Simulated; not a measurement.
# F6KNiCs2, a composed functional: a self-consistent calculation at fixed positions

Program: an electronic-structure code (development build), plane waves with its own PAW datasets. The cell is a known structure type with other elements put in, at an estimated volume. It was generated, and needn't be a real material.

## Input

Lengths are in Å, energies in eV and positions fractional. Keys for the starting density, mixing and convergence are left out.

```yaml
crystal:
  lattice:
    - [0.0, 4.570896, 4.570896]
    - [4.570896, 0.0, 4.570896]
    - [4.570896, 4.570896, 0.0]
  atoms:
    - { symbol: F, position: [0.77, 0.23, 0.23] }
    - { symbol: F, position: [0.23, 0.77, 0.23] }
    - { symbol: F, position: [0.23, 0.77, 0.77] }
    - { symbol: F, position: [0.77, 0.23, 0.77] }
    - { symbol: F, position: [0.23, 0.23, 0.77] }
    - { symbol: F, position: [0.77, 0.77, 0.23] }
    - { symbol: K, position: [0.5, 0.5, 0.5] }
    - { symbol: Ni, position: [0.0, 0.0, 0.0] }
    - { symbol: Cs, position: [0.25, 0.25, 0.25] }
    - { symbol: Cs, position: [0.75, 0.75, 0.75] }
kpoints:
  mp_grid: { grid: [4, 4, 4], shift: [0.0, 0.0, 0.0] }
magnetization:
  spin_polarized: false
scf:
  occupations: { method: gaussian, width: 0.0743 }
  lower_state_search: "off"
hamiltonian:
  pseudopotentials: { kind: paw }
  xc: { exchange: r2scan, correlation: pbe }
basis:
  ecutwfc: 500
```

## Result

- Free energy: -23623.7571 eV per cell, -2362.3757 eV per atom (its zero depends on the PAW datasets)
- Energy extrapolated to zero smearing: -23623.7305 eV per cell
- Valence electrons: 87
- k-points at the start of the run: 8
- Spin: not polarised

Electrons near each atom are the smooth valence density's integral over a sphere (radii in Å: F 0.96, K 1.40, Ni 1.38, Cs 1.40). The spheres may overlap, only waves up to 11 Å⁻¹ are summed, and the values aren't ionic charges.

| Atom | Electrons |
|---|---|
| F 1 | 6.68 |
| F 2 | 6.68 |
| F 3 | 6.68 |
| F 4 | 6.68 |
| F 5 | 6.68 |
| F 6 | 6.68 |
| K 7 | 7.92 |
| Ni 8 | 17.03 |
| Cs 9 | 6.70 |
| Cs 10 | 6.70 |

Long-wave Fourier components of the smooth valence density, as its integral over the cell times exp(-iG·r), in electrons:

| h k l | d, Å | Re | Im |
|---|---|---|---|
| 0 0 1 | 5.278 | 13.7 | 0.00 |
| 0 1 0 | 5.278 | 13.7 | 0.00 |
| 1 0 0 | 5.278 | 13.7 | 0.00 |
| 1 1 1 | 5.278 | 13.7 | 0.00 |
| 0 1 1 | 4.571 | 24.6 | 0.00 |
| 1 0 1 | 4.571 | 24.6 | 0.00 |
| 1 1 0 | 4.571 | 24.6 | 0.00 |
| 1 2 1 | 3.232 | 15.2 | 0.00 |
| 2 1 1 | 3.232 | 15.2 | 0.00 |
| 0 1 -1 | 3.232 | 15.2 | 0.00 |
| 1 0 -1 | 3.232 | 15.2 | 0.00 |
| 1 1 2 | 3.232 | 15.2 | 0.00 |
| 1 -1 0 | 3.232 | 15.2 | 0.00 |
| 0 1 2 | 2.756 | 6.84 | 0.00 |

This state isn't known to be the ground state.
